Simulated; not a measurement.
# RuNaO2, revPBE0: a self-consistent calculation at fixed positions

Program: an electronic-structure code (development build), plane waves with its own PAW datasets. The cell is strained, with displaced atoms. It was generated, and needn't be a real material.

## Input

Lengths are in Å, energies in eV and positions fractional. Keys for the starting density, mixing and convergence are left out.

```yaml
crystal:
  lattice:
    - [1.538785, 2.665402, -7.9e-05]
    - [-1.53925, 2.66567, -7.0e-05]
    - [0.000139, -1.777178, 5.606297]
  atoms:
    - { symbol: Ru, position: [0.469516, 0.462559, 0.488823], spin: 2.0 }
    - { symbol: Na, position: [0.929042, 0.054318, 0.034091] }
    - { symbol: O, position: [0.232323, 0.210601, 0.742322] }
    - { symbol: O, position: [0.777568, 0.740075, 0.273732] }
kpoints:
  mp_grid: { grid: [7, 7, 3], shift: [0, 0, 0] }
magnetization:
  spin_polarized: true
scf:
  occupations: { method: fermi_dirac }
hamiltonian:
  pseudopotentials: { kind: paw }
  xc: revpbe0
basis:
  ecutwfc: 420
```

## Result

- Free energy: -8507.1159 eV per cell, -2126.7790 eV per atom (its zero depends on the PAW datasets)
- Energy extrapolated to zero smearing: -8507.1159 eV per cell
- Valence electrons: 37
- k-points at the start of the run: 74
- Spin: collinear
- Total spin moment of the cell: about 1.0 μB

Electrons near each atom are the smooth valence density's integral over a sphere (radii in Å: Ru 1.40, Na 1.40, O 0.95). The spheres may overlap, only waves up to 11 Å⁻¹ are summed, and the values aren't ionic charges. The spin moments are the program's own, from other spheres that don't overlap.

| Atom | Electrons | Spin moment, μB |
|---|---|---|
| Ru 1 | 14.90 | 0.69 |
| Na 2 | 8.65 | 0.00 |
| O 3 | 5.59 | 0.04 |
| O 4 | 5.71 | 0.04 |

Long-wave Fourier components of the smooth valence density, as the integral over the cell of the density times exp(-iG·r), in electrons:

| h k l | d, Å | Re | Im |
|---|---|---|---|
| 0 0 1 | 5.606 | -6.73 | -2.55 |
| 0 0 2 | 2.803 | 6.41 | -0.55 |
| 0 1 0 | 2.633 | -1.41 | -3.92 |
| 1 1 -1 | 2.633 | -2.89 | -1.13 |
| 1 0 0 | 2.633 | -1.34 | 1.14 |
| 0 1 -1 | 2.541 | 6.37 | -1.08 |
| 1 1 0 | 2.541 | 5.84 | 3.03 |
| 1 0 -1 | 2.541 | 5.01 | 4.65 |
| 0 1 1 | 2.251 | 18.3 | -0.24 |
| 1 1 -2 | 2.251 | 18.4 | 6.43 |
| 1 0 1 | 2.251 | 19.1 | 2.59 |
| 0 1 -2 | 2.089 | -0.20 | 0.01 |
| 1 0 -2 | 2.089 | -2.49 | 3.90 |
| 1 1 1 | 2.089 | 1.99 | -3.44 |

This state isn't known to be the ground state.
